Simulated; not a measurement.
# Na4Sb4, r2SCAN: a self-consistent calculation at fixed positions

Program: an electronic-structure code (development build), plane waves with its own PAW datasets. The cell is a known structure type with other elements put in, then strained and with its atoms displaced. It was generated, and needn't be a real material.

## Input

Lengths are in Å, energies in eV and positions fractional. Keys for the starting density, mixing and convergence are left out.

```yaml
crystal:
  lattice:
    - [3.65227, 5.481237, 0.01823]
    - [3.682661, -5.501488, -0.00266]
    - [-0.011283, -0.010087, -5.284431]
  atoms:
    - { symbol: Na, position: [0.38877, 0.646999, 0.696931] }
    - { symbol: Na, position: [0.644723, 0.309621, 0.194344] }
    - { symbol: Sb, position: [0.247744, 0.11607, 0.746049] }
    - { symbol: Sb, position: [0.693892, 0.871562, 0.235144] }
    - { symbol: Sb, position: [0.118418, 0.326219, 0.275513] }
    - { symbol: Sb, position: [0.866924, 0.712082, 0.708931] }
    - { symbol: Na, position: [0.783628, 0.230786, 0.773598] }
    - { symbol: Na, position: [0.163592, 0.779354, 0.195256] }
kpoints:
  mp_grid: { grid: [3, 3, 4], shift: [0.5, 0.5, 0.5] }
magnetization:
  spin_polarized: false
scf:
  occupations: { method: fermi_dirac }
  lower_state_search: "off"
hamiltonian:
  pseudopotentials: { kind: paw }
  xc: r2scan
basis:
  ecutwfc: 500
```

## Result

- Free energy: -31952.5512 eV per cell, -3994.0689 eV per atom (its zero depends on the PAW datasets)
- Energy extrapolated to zero smearing: -31952.4802 eV per cell
- Valence electrons: 96
- k-points at the start of the run: 18
- Spin: not polarised

Electrons near each atom are the smooth valence density's integral over a sphere (radii in Å: Na 1.40, Sb 1.40). The spheres may overlap, only waves up to 11 Å⁻¹ are summed, and the values aren't ionic charges.

| Atom | Electrons |
|---|---|
| Na 1 | 8.28 |
| Na 2 | 8.28 |
| Sb 3 | 13.05 |
| Sb 4 | 13.04 |
| Sb 5 | 13.04 |
| Sb 6 | 13.07 |
| Na 7 | 8.29 |
| Na 8 | 8.32 |

Long-wave Fourier components of the smooth valence density, as its integral over the cell times exp(-iG·r), in electrons:

| h k l | d, Å | Re | Im |
|---|---|---|---|
| 0 1 0 | 6.115 | 4.18 | 0.68 |
| 1 0 0 | 6.084 | 8.59 | 2.19 |
| 1 -1 0 | 5.491 | 6.40 | 2.25 |
| 0 0 1 | 5.284 | -0.36 | 0.13 |
| 0 1 -1 | 4.001 | 5.69 | -4.18 |
| 1 0 -1 | 4.001 | -4.48 | 2.91 |
| 0 1 1 | 3.995 | 0.50 | -2.13 |
| 1 0 1 | 3.978 | 1.16 | 2.72 |
| 1 -1 -1 | 3.815 | -21.9 | -11.1 |
| 1 -1 1 | 3.800 | 10.6 | 2.87 |
| 1 1 0 | 3.667 | -7.52 | 0.00 |
| 1 -2 0 | 3.283 | 4.29 | -10.3 |
| 2 -1 0 | 3.268 | 2.40 | -9.79 |
| 0 2 0 | 3.058 | -31.9 | 2.14 |

This state isn't known to be the ground state.
